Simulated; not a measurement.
# LaGa2, r2SCAN: a self-consistent calculation at fixed positions

Program: an electronic-structure code (development build), plane waves with its own PAW datasets. The cell is a slab in vacuum. It was generated, and needn't be a real material.

## Input

Lengths are in Å, energies in eV and positions fractional. Keys for the starting density, mixing and convergence are left out.

```yaml
crystal:
  lattice:
    - [4.356983, 0.0, 0.0]
    - [-2.185021, -3.822195, 0.0]
    - [0.0, 0.0, 19.47920073]
  atoms:
    - { symbol: La, position: [0.991253, 0.996293, 0.56363713] }
    - { symbol: Ga, position: [0.388778, 0.682121, 0.43636287] }
    - { symbol: Ga, position: [0.700749, 0.42107, 0.46651229] }
kpoints:
  mp_grid: { grid: [5, 5, 1], shift: [0.0, 0.0, 0.0] }
magnetization:
  spin_polarized: false
scf:
  occupations: { method: fermi_dirac }
  lower_state_search: "off"
hamiltonian:
  pseudopotentials: { kind: paw }
  xc: r2scan
efield:
  axis: 3
  dipole_correction: true
basis:
  ecutwfc: 500
```

## Result

- Free energy: -13844.1588 eV per cell, -4614.7196 eV per atom (its zero depends on the PAW datasets)
- Energy extrapolated to zero smearing: -13844.1001 eV per cell
- Valence electrons: 37
- k-points at the start of the run: 13
- Spin: not polarised

Electrons near each atom are the smooth valence density's integral over a sphere (radii in Å: La 1.40, Ga 1.40). The spheres may overlap, only waves up to 11 Å⁻¹ are summed, and the values aren't ionic charges.

| Atom | Electrons |
|---|---|
| La 1 | 8.12 |
| Ga 2 | 11.95 |
| Ga 3 | 12.16 |

Long-wave Fourier components of the smooth valence density, as its integral over the cell times exp(-iG·r), in electrons:

| h k l | d, Å | Re | Im |
|---|---|---|---|
| 0 0 1 | 19.479 | -34.2 | -3.58 |
| 0 0 2 | 9.740 | 26.9 | 7.10 |
| 0 0 3 | 6.493 | -17.1 | -10.2 |
| 0 0 4 | 4.870 | 7.16 | 12.2 |
| 0 0 5 | 3.896 | 1.32 | -12.9 |
| 0 1 0 | 3.822 | -7.76 | 4.49 |
| 1 -1 0 | 3.788 | 0.84 | -0.14 |
| 1 0 0 | 3.783 | -5.47 | 3.53 |
| 0 1 1 | 3.751 | 10.2 | 1.65 |
| 0 1 -1 | 3.751 | 5.13 | -9.35 |
| 1 -1 1 | 3.718 | 1.01 | 4.12 |
| 1 -1 -1 | 3.718 | -2.23 | -2.74 |
| 1 0 1 | 3.713 | 4.61 | 1.84 |
| 1 0 -1 | 3.713 | 5.84 | -9.39 |

This state isn't known to be the ground state.
